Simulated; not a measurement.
# NdBSiRu3, r2SCAN: a self-consistent calculation at fixed positions

Program: an electronic-structure code (development build), plane waves with its own PAW datasets. The cell is a crystal's, with a point defect. It was generated, and needn't be a real material.

## Input

Lengths are in Å, energies in eV and positions fractional. Keys for the starting density, mixing and convergence are left out.

```yaml
crystal:
  lattice:
    - [2.892742, 5.084013, -0.025361]
    - [-2.918198, 5.098711, 0.004533]
    - [-0.0165, -0.006637, 3.264975]
  atoms:
    - { symbol: Nd, position: [0.978495, 0.012562, 0.04876] }
    - { symbol: B, position: [0.389584, 0.312892, 0.999117] }
    - { symbol: Si, position: [0.705484, 0.630282, 0.043723] }
    - { symbol: Ru, position: [0.51134, 0.500643, 0.592928] }
    - { symbol: Ru, position: [0.473688, 0.045332, 0.493296] }
    - { symbol: Ru, position: [0.040521, 0.481587, 0.514132] }
kpoints:
  mp_grid: { grid: [4, 4, 6], shift: [0.5, 0.0, 0.5] }
magnetization:
  spin_polarized: false
scf:
  occupations: { method: fermi_dirac }
  lower_state_search: standard
hamiltonian:
  pseudopotentials: { kind: paw }
  xc: r2scan
basis:
  ecutwfc: 500
```

## Result

- Free energy: -25812.4627 eV per cell, -4302.0771 eV per atom (its zero depends on the PAW datasets)
- Energy extrapolated to zero smearing: -25812.2648 eV per cell
- Valence electrons: 69
- k-points at the start of the run: 48
- Spin: not polarised

Electrons near each atom are the smooth valence density's integral over a sphere (radii in Å: Nd 1.40, B 1.15, Si 1.40, Ru 1.40). The spheres may overlap, only waves up to 11 Å⁻¹ are summed, and the values aren't ionic charges.

| Atom | Electrons |
|---|---|
| Nd 1 | 11.49 |
| B 2 | 2.99 |
| Si 3 | 4.13 |
| Ru 4 | 15.45 |
| Ru 5 | 15.32 |
| Ru 6 | 15.35 |

Long-wave Fourier components of the smooth valence density, as its integral over the cell times exp(-iG·r), in electrons:

| h k l | d, Å | Re | Im |
|---|---|---|---|
| 1 1 0 | 5.091 | -4.77 | 2.96 |
| 0 1 0 | 5.058 | -6.09 | -6.26 |
| 1 0 0 | 5.036 | -5.70 | -2.12 |
| 0 0 1 | 3.265 | -19.7 | 3.71 |
| 1 2 0 | 2.937 | -0.23 | 4.31 |
| 2 1 0 | 2.924 | -0.61 | 5.67 |
| 1 -1 0 | 2.905 | 0.06 | -1.12 |
| 1 1 -1 | 2.753 | 14.8 | -3.91 |
| 1 0 -1 | 2.753 | 11.7 | 9.40 |
| 0 1 1 | 2.752 | 12.2 | -5.15 |
| 1 1 1 | 2.743 | 15.1 | 1.95 |
| 0 1 -1 | 2.735 | 12.1 | 10.2 |
| 1 0 1 | 2.726 | 12.0 | -1.60 |
| 2 2 0 | 2.546 | 27.6 | -4.89 |

This state isn't known to be the ground state.
